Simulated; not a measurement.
# BaGaHSn, a composed functional: a self-consistent calculation at fixed positions

Program: an electronic-structure code (development build), plane waves with its own PAW datasets. The cell is strained, with displaced atoms. It was generated, and needn't be a real material.

## Input

Lengths are in Å, energies in eV and positions fractional. Keys for the starting density, mixing and convergence are left out.

```yaml
crystal:
  lattice:
    - [4.593788, -0.024982, 0.09684]
    - [-2.318529, 4.059194, -0.08954]
    - [0.112538, -0.055177, 5.381066]
  atoms:
    - { symbol: Ba, position: [0.986678, 0.995409, 0.998271] }
    - { symbol: Ga, position: [0.66954, 0.326189, 0.548842] }
    - { symbol: H, position: [0.681605, 0.340888, 0.867264] }
    - { symbol: Sn, position: [0.326669, 0.669174, 0.444164] }
kpoints:
  mp_grid: { grid: [5, 5, 4], shift: [0.0, 0.5, 0.0] }
magnetization:
  spin_polarized: false
scf:
  occupations: { method: fermi_dirac, width: 0.0252 }
  lower_state_search: "off"
hamiltonian:
  pseudopotentials: { kind: paw }
  xc: { exchange: rpw86, correlation: lyp }
basis:
  ecutwfc: 420
```

## Result

- Free energy: -15901.9198 eV per cell, -3975.4800 eV per atom (its zero depends on the PAW datasets)
- Energy extrapolated to zero smearing: -15901.9198 eV per cell
- Valence electrons: 38
- k-points at the start of the run: 51
- Spin: not polarised

Electrons near each atom are the smooth valence density's integral over a sphere (radii in Å: Ba 1.40, Ga 1.40, H 0.66, Sn 1.40). The spheres may overlap, only waves up to 11 Å⁻¹ are summed, and the values aren't ionic charges.

| Atom | Electrons |
|---|---|
| Ba 1 | 7.34 |
| Ga 2 | 12.12 |
| H 3 | 0.70 |
| Sn 4 | 12.41 |

Long-wave Fourier components of the smooth valence density, as its integral over the cell times exp(-iG·r), in electrons:

| h k l | d, Å | Re | Im |
|---|---|---|---|
| 0 0 1 | 5.377 | -14.3 | 0.19 |
| 0 1 0 | 4.046 | -5.09 | -0.91 |
| 1 -1 0 | 4.010 | -6.68 | -0.61 |
| 1 0 0 | 3.975 | -5.04 | 1.32 |
| 1 -1 1 | 3.289 | 18.8 | 0.24 |
| 0 1 -1 | 3.264 | 6.12 | 0.61 |
| 1 0 1 | 3.238 | 6.10 | 0.00 |
| 0 1 1 | 3.202 | 17.3 | 0.45 |
| 1 0 -1 | 3.157 | 17.2 | 0.26 |
| 1 -1 -1 | 3.145 | 7.40 | 0.70 |
| 0 0 2 | 2.688 | 15.2 | 0.56 |
| 1 -2 0 | 2.336 | 16.5 | -0.33 |
| 1 1 0 | 2.315 | 16.3 | 0.48 |
| 2 -1 0 | 2.295 | 16.1 | 0.14 |

This state isn't known to be the ground state.
